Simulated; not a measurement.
# Mn4Ir4, PBE: a self-consistent calculation at fixed positions

Program: an electronic-structure code (development build), plane waves with its own PAW datasets. The cell is strained, with displaced atoms. It was generated, and needn't be a real material.

## Input

Lengths are in Å, energies in eV and positions fractional. Keys for the starting density, mixing and convergence are left out.

```yaml
crystal:
  lattice:
    - [3.815793, 0.000789, 0.00369]
    - [0.000789, 3.810405, 0.006847]
    - [0.006974, 0.012941, 7.19297]
  atoms:
    - { symbol: Mn, position: [0.00736, 0.507957, 0.237367] }
    - { symbol: Mn, position: [0.964241, 0.497026, 0.758235] }
    - { symbol: Mn, position: [0.466932, 0.967617, 0.242461] }
    - { symbol: Mn, position: [0.510152, 0.00748, 0.7656] }
    - { symbol: Ir, position: [0.021203, 0.948727, 0.001861] }
    - { symbol: Ir, position: [0.970869, 0.973156, 0.488807] }
    - { symbol: Ir, position: [0.503822, 0.537848, 0.003363] }
    - { symbol: Ir, position: [0.50431, 0.490494, 0.484119] }
kpoints:
  mp_grid: { grid: [5, 5, 3], shift: [0.5, 0.0, 0.5] }
magnetization:
  spin_polarized: false
scf:
  occupations: { method: fermi_dirac }
  lower_state_search: "off"
hamiltonian:
  pseudopotentials: { kind: paw }
  xc: pbe
basis:
  ecutwfc: 420
```

## Result

- Free energy: -63336.2956 eV per cell, -7917.0369 eV per atom (its zero depends on the PAW datasets)
- Energy extrapolated to zero smearing: -63336.1177 eV per cell
- Valence electrons: 128
- k-points at the start of the run: 38
- Spin: not polarised

Electrons near each atom are the smooth valence density's integral over a sphere (radii in Å: Mn 1.40, Ir 1.40). The spheres may overlap, only waves up to 11 Å⁻¹ are summed, and the values aren't ionic charges.

| Atom | Electrons |
|---|---|
| Mn 1 | 15.18 |
| Mn 2 | 14.91 |
| Mn 3 | 15.22 |
| Mn 4 | 14.91 |
| Ir 5 | 16.47 |
| Ir 6 | 16.14 |
| Ir 7 | 16.46 |
| Ir 8 | 16.14 |

Long-wave Fourier components of the smooth valence density, as its integral over the cell times exp(-iG·r), in electrons:

| h k l | d, Å | Re | Im |
|---|---|---|---|
| 0 0 1 | 7.193 | 3.93 | -3.14 |
| 1 0 0 | 3.816 | -0.33 | 1.62 |
| 0 1 0 | 3.810 | -0.67 | 10.2 |
| 0 0 2 | 3.596 | 0.30 | 3.71 |
| 1 0 1 | 3.373 | -5.98 | -3.45 |
| 0 1 1 | 3.372 | 3.71 | 5.59 |
| 1 0 -1 | 3.368 | 5.77 | -3.47 |
| 0 1 -1 | 3.362 | -3.71 | 4.41 |
| 1 1 0 | 2.697 | -3.18 | -1.52 |
| 1 -1 0 | 2.696 | -4.32 | -4.58 |
| 0 1 2 | 2.620 | 0.45 | 5.02 |
| 1 0 2 | 2.620 | -1.04 | -1.36 |
| 1 0 -2 | 2.615 | 0.73 | 2.39 |
| 0 1 -2 | 2.611 | -0.39 | 2.72 |

This state isn't known to be the ground state.
